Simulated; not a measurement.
# F6Rb2Th, PBE: a self-consistent calculation at fixed positions

Program: an electronic-structure code (development build), plane waves with its own PAW datasets. The cell matches entry 2310863 of the Crystallography Open Database, at 0.997 times its volume per atom.

## Input

Lengths are in Å, energies in eV and positions fractional. Keys for the starting density, mixing and convergence are left out.

```yaml
crystal:
  lattice:
    - [3.42131, 5.925879, 0.0]
    - [-3.42131, 5.925879, 0.0]
    - [0.0, 0.0, 3.825874]
  atoms:
    - { symbol: F, position: [0.22, 0.78, 0.5] }
    - { symbol: F, position: [0.78, 0.0, 0.5] }
    - { symbol: F, position: [0.0, 0.22, 0.5] }
    - { symbol: Rb, position: [0.3333, 0.3334, 0.5] }
    - { symbol: Rb, position: [0.6667, 0.6666, 0.5] }
    - { symbol: F, position: [0.64, 0.36, 0.0] }
    - { symbol: F, position: [0.36, 0.0, 0.0] }
    - { symbol: F, position: [0.0, 0.64, 0.0] }
    - { symbol: Th, position: [0.0, 0.0, 0.0] }
kpoints:
  mp_grid: { grid: [3, 3, 5], shift: [0.0, 0.0, 0.5] }
magnetization:
  spin_polarized: false
scf:
  occupations: { method: fermi_dirac }
  lower_state_search: "off"
hamiltonian:
  pseudopotentials: { kind: paw }
  xc: pbe
basis:
  ecutwfc: 420
```

## Result

- Free energy: -24633.7653 eV per cell, -2737.0850 eV per atom (its zero depends on the PAW datasets)
- Energy extrapolated to zero smearing: -24633.7653 eV per cell
- Valence electrons: 72
- k-points at the start of the run: 12
- Spin: not polarised

Electrons near each atom are the smooth valence density's integral over a sphere (radii in Å: F 0.96, Rb 1.40, Th 1.40). The spheres may overlap, only waves up to 11 Å⁻¹ are summed, and the values aren't ionic charges.

| Atom | Electrons |
|---|---|
| F 1 | 6.73 |
| F 2 | 6.73 |
| F 3 | 6.73 |
| Rb 4 | 7.49 |
| Rb 5 | 7.49 |
| F 6 | 6.68 |
| F 7 | 6.68 |
| F 8 | 6.68 |
| Th 9 | 8.38 |

Long-wave Fourier components of the smooth valence density, as its integral over the cell times exp(-iG·r), in electrons:

| h k l | d, Å | Re | Im |
|---|---|---|---|
| 0 1 0 | 5.926 | 8.59 | 0.00 |
| 1 0 0 | 5.926 | 8.60 | 0.00 |
| 1 1 0 | 5.926 | 8.60 | 0.00 |
| 0 0 1 | 3.826 | -5.23 | 0.00 |
| 1 -1 0 | 3.421 | 2.72 | -5.65 |
| 1 2 0 | 3.421 | 2.72 | -5.65 |
| 2 1 0 | 3.421 | 2.72 | 5.65 |
| 0 1 1 | 3.214 | -0.53 | 0.00 |
| 0 1 -1 | 3.214 | -0.53 | 0.00 |
| 1 0 1 | 3.214 | -0.54 | 0.00 |
| 1 0 -1 | 3.214 | -0.54 | 0.00 |
| 1 1 1 | 3.214 | -0.54 | 0.00 |
| 1 1 -1 | 3.214 | -0.54 | 0.00 |
| 0 2 0 | 2.963 | -1.62 | 0.00 |

This state isn't known to be the ground state.
